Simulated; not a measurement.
# V2Rb2Br6, r2SCAN: a self-consistent calculation at fixed positions

Program: an electronic-structure code (development build), plane waves with its own PAW datasets. The cell is a known structure type with other elements put in, then strained and with its atoms displaced. It was generated, and needn't be a real material.

## Input

Lengths are in Å, energies in eV and positions fractional. Keys for the starting density, mixing and convergence are left out.

```yaml
crystal:
  lattice:
    - [3.672501, 6.573941, 0.025072]
    - [-3.68309, 6.580055, 0.039664]
    - [-0.012183, 0.031204, 6.285783]
  atoms:
    - { symbol: V, position: [0.947444, 0.06961, 0.025587] }
    - { symbol: V, position: [0.042079, 0.980604, 0.466187] }
    - { symbol: Rb, position: [0.319728, 0.361941, 0.746115] }
    - { symbol: Rb, position: [0.652841, 0.673725, 0.281559] }
    - { symbol: Br, position: [0.135261, 0.182342, 0.230525] }
    - { symbol: Br, position: [0.82866, 0.340361, 0.742306] }
    - { symbol: Br, position: [0.68157, 0.183513, 0.227584] }
    - { symbol: Br, position: [0.836401, 0.825129, 0.760534] }
    - { symbol: Br, position: [0.161493, 0.661808, 0.2151] }
    - { symbol: Br, position: [0.337422, 0.824322, 0.760964] }
kpoints:
  mp_grid: { grid: [3, 3, 3], shift: [0.0, 0.5, 0.0] }
magnetization:
  spin_polarized: false
scf:
  occupations: { method: fermi_dirac }
  lower_state_search: "off"
hamiltonian:
  pseudopotentials: { kind: paw }
  xc: r2scan
basis:
  ecutwfc: 500
```

## Result

- Free energy: -29157.6146 eV per cell, -2915.7615 eV per atom (its zero depends on the PAW datasets)
- Energy extrapolated to zero smearing: -29157.3855 eV per cell
- Valence electrons: 86
- k-points at the start of the run: 14
- Spin: not polarised

Electrons near each atom are the smooth valence density's integral over a sphere (radii in Å: V 1.40, Rb 1.40, Br 1.40). The spheres may overlap, only waves up to 11 Å⁻¹ are summed, and the values aren't ionic charges.

| Atom | Electrons |
|---|---|
| V 1 | 12.36 |
| V 2 | 11.85 |
| Rb 3 | 7.44 |
| Rb 4 | 7.44 |
| Br 5 | 6.25 |
| Br 6 | 6.15 |
| Br 7 | 6.36 |
| Br 8 | 6.09 |
| Br 9 | 6.13 |
| Br 10 | 6.12 |

Long-wave Fourier components of the smooth valence density, as its integral over the cell times exp(-iG·r), in electrons:

| h k l | d, Å | Re | Im |
|---|---|---|---|
| 1 1 0 | 6.577 | 23.5 | -3.52 |
| 0 1 0 | 6.424 | 17.7 | -2.61 |
| 1 0 0 | 6.415 | 22.0 | 1.23 |
| 0 0 1 | 6.285 | 1.80 | -3.79 |
| 1 1 1 | 4.567 | -2.39 | -2.26 |
| 1 1 -1 | 4.522 | 5.03 | 7.00 |
| 0 1 1 | 4.511 | 0.49 | -10.5 |
| 1 0 1 | 4.493 | 4.00 | -0.13 |
| 1 0 -1 | 4.487 | -1.61 | 8.50 |
| 0 1 -1 | 4.474 | -0.02 | -1.50 |
| 1 2 0 | 3.769 | 19.7 | -8.04 |
| 2 1 0 | 3.764 | 20.7 | -0.71 |
| 1 -1 0 | 3.678 | 17.5 | 5.95 |
| 2 2 0 | 3.288 | 2.05 | -4.52 |

This state isn't known to be the ground state.
